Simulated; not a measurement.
# B6Zr3Cu4, a composed functional: a self-consistent calculation at fixed positions

Program: an electronic-structure code (development build), plane waves with its own PAW datasets. The cell is a known structure type with other elements put in, at an estimated volume. It was generated, and needn't be a real material.

## Input

Lengths are in Å, energies in eV and positions fractional. Keys for the starting density, mixing and convergence are left out.

```yaml
crystal:
  lattice:
    - [0.0, 3.405249, 0.0]
    - [3.405249, 0.0, 0.0]
    - [1.702625, 1.702625, -12.855318]
  atoms:
    - { symbol: B, position: [0.854, 0.854, 0.292] }
    - { symbol: B, position: [0.146, 0.146, 0.708] }
    - { symbol: Zr, position: [0.0, 0.0, 0.0] }
    - { symbol: B, position: [0.75, 0.25, 0.5] }
    - { symbol: B, position: [0.25, 0.75, 0.5] }
    - { symbol: B, position: [0.4594, 0.4594, 0.0812] }
    - { symbol: B, position: [0.5406, 0.5406, 0.9188] }
    - { symbol: Cu, position: [0.5902, 0.0902, 0.8196] }
    - { symbol: Cu, position: [0.0902, 0.5902, 0.8196] }
    - { symbol: Cu, position: [0.4098, 0.9098, 0.1804] }
    - { symbol: Cu, position: [0.9098, 0.4098, 0.1804] }
    - { symbol: Zr, position: [0.3256, 0.3256, 0.3488] }
    - { symbol: Zr, position: [0.6744, 0.6744, 0.6512] }
kpoints:
  mp_grid: { grid: [5, 5, 2], shift: [0.5, 0.5, 0.0] }
magnetization:
  spin_polarized: false
scf:
  occupations: { method: methfessel_paxton, width: 0.1759 }
  lower_state_search: "off"
hamiltonian:
  pseudopotentials: { kind: paw }
  xc: { exchange: r2scan, correlation: pbe }
basis:
  ecutwfc: 500
```

## Result

- Free energy: -40045.0029 eV per cell, -3080.3848 eV per atom (its zero depends on the PAW datasets)
- Energy extrapolated to zero smearing: -40045.0012 eV per cell
- Valence electrons: 130
- k-points at the start of the run: 18
- Spin: not polarised

Electrons near each atom are the smooth valence density's integral over a sphere (radii in Å: B 1.15, Zr 1.40, Cu 1.40). The spheres may overlap, only waves up to 11 Å⁻¹ are summed, and the values aren't ionic charges.

| Atom | Electrons |
|---|---|
| B 1 | 2.89 |
| B 2 | 2.89 |
| Zr 3 | 10.08 |
| B 4 | 2.42 |
| B 5 | 2.42 |
| B 6 | 2.98 |
| B 7 | 2.98 |
| Cu 8 | 19.35 |
| Cu 9 | 19.35 |
| Cu 10 | 19.35 |
| Cu 11 | 19.35 |
| Zr 12 | 10.16 |
| Zr 13 | 10.16 |

Long-wave Fourier components of the smooth valence density, as its integral over the cell times exp(-iG·r), in electrons:

| h k l | d, Å | Re | Im |
|---|---|---|---|
| 0 0 1 | 12.855 | 27.5 | 0.00 |
| 0 0 2 | 6.428 | -38.8 | 0.00 |
| 0 0 3 | 4.285 | -40.6 | 0.00 |
| 0 1 1 | 3.376 | -0.65 | 0.00 |
| 1 0 1 | 3.376 | -0.65 | 0.00 |
| 0 1 0 | 3.376 | -0.65 | 0.00 |
| 1 0 0 | 3.376 | -0.65 | 0.00 |
| 0 0 4 | 3.214 | -11.5 | 0.00 |
| 0 1 2 | 3.165 | 13.6 | 0.00 |
| 1 0 2 | 3.165 | 13.6 | 0.00 |
| 0 1 -1 | 3.165 | 13.6 | 0.00 |
| 1 0 -1 | 3.165 | 13.6 | 0.00 |
| 0 1 3 | 2.839 | -3.11 | 0.00 |
| 0 1 -2 | 2.839 | -3.12 | 0.00 |

This state isn't known to be the ground state.
